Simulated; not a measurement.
# Ge2Ag2Ba, r2SCAN with spin-orbit coupling: a self-consistent calculation at fixed positions

Program: an electronic-structure code (development build), plane waves with its own PAW datasets. The cell is strained, with displaced atoms. It was generated, and needn't be a real material.

## Input

Lengths are in Å, energies in eV and positions fractional. Keys for the starting density, mixing and convergence are left out.

```yaml
crystal:
  lattice:
    - [-0.106107, 4.555062, 0.057229]
    - [4.441733, -0.106107, 0.023017]
    - [2.140952, 2.15769, -5.263232]
  atoms:
    - { symbol: Ge, position: [0.304315, 0.3494, 0.273992] }
    - { symbol: Ge, position: [0.658046, 0.604834, 0.760109] }
    - { symbol: Ag, position: [0.776946, 0.302938, 0.504542] }
    - { symbol: Ag, position: [0.268304, 0.683331, 0.497389] }
    - { symbol: Ba, position: [0.984482, 0.955107, 0.014738] }
kpoints:
  mp_grid: { grid: [4, 5, 4], shift: [0.0, 0.0, 0.0] }
magnetization:
  noncollinear: true
  spin_orbit: true
scf:
  occupations: { method: fermi_dirac }
hamiltonian:
  pseudopotentials: { kind: paw_fr }
  xc: r2scan
basis:
  ecutwfc: 500
```

## Result

- Free energy: -29744.1905 eV per cell, -5948.8381 eV per atom (its zero depends on the PAW datasets)
- Energy extrapolated to zero smearing: -29744.1554 eV per cell
- Valence electrons: 76
- k-points at the start of the run: 42
- Spin: spinor wavefunctions, with every site's spin moment under 0.01 μB

Electrons near each atom are the smooth valence density's integral over a sphere (radii in Å: Ge 1.40, Ag 1.40, Ba 1.40). The spheres may overlap, only waves up to 11 Å⁻¹ are summed, and the values aren't ionic charges.

| Atom | Electrons |
|---|---|
| Ge 1 | 13.24 |
| Ge 2 | 13.07 |
| Ag 3 | 18.39 |
| Ag 4 | 18.33 |
| Ba 5 | 7.44 |

Long-wave Fourier components of the smooth valence density, as the integral over the cell of the density times exp(-iG·r), in electrons:

| h k l | d, Å | Re | Im |
|---|---|---|---|
| 0 0 1 | 5.302 | -27.2 | -0.32 |
| 1 0 0 | 4.221 | -3.72 | -0.77 |
| 1 0 1 | 4.143 | -15.9 | 0.04 |
| 0 1 0 | 4.110 | -21.4 | -1.20 |
| 0 1 1 | 4.078 | 1.42 | 0.86 |
| 1 -1 0 | 3.255 | -1.51 | 3.43 |
| 1 1 1 | 3.104 | -1.36 | 6.40 |
| 1 0 -1 | 2.826 | 19.6 | 4.42 |
| 1 -1 -1 | 2.787 | 18.4 | -4.78 |
| 0 1 -1 | 2.780 | 24.4 | 4.90 |
| 1 -1 1 | 2.761 | 29.6 | -5.70 |
| 1 0 2 | 2.757 | 14.0 | -1.43 |
| 0 1 2 | 2.750 | 6.98 | -1.00 |
| 1 1 0 | 2.709 | 17.9 | -2.71 |

This state isn't known to be the ground state.
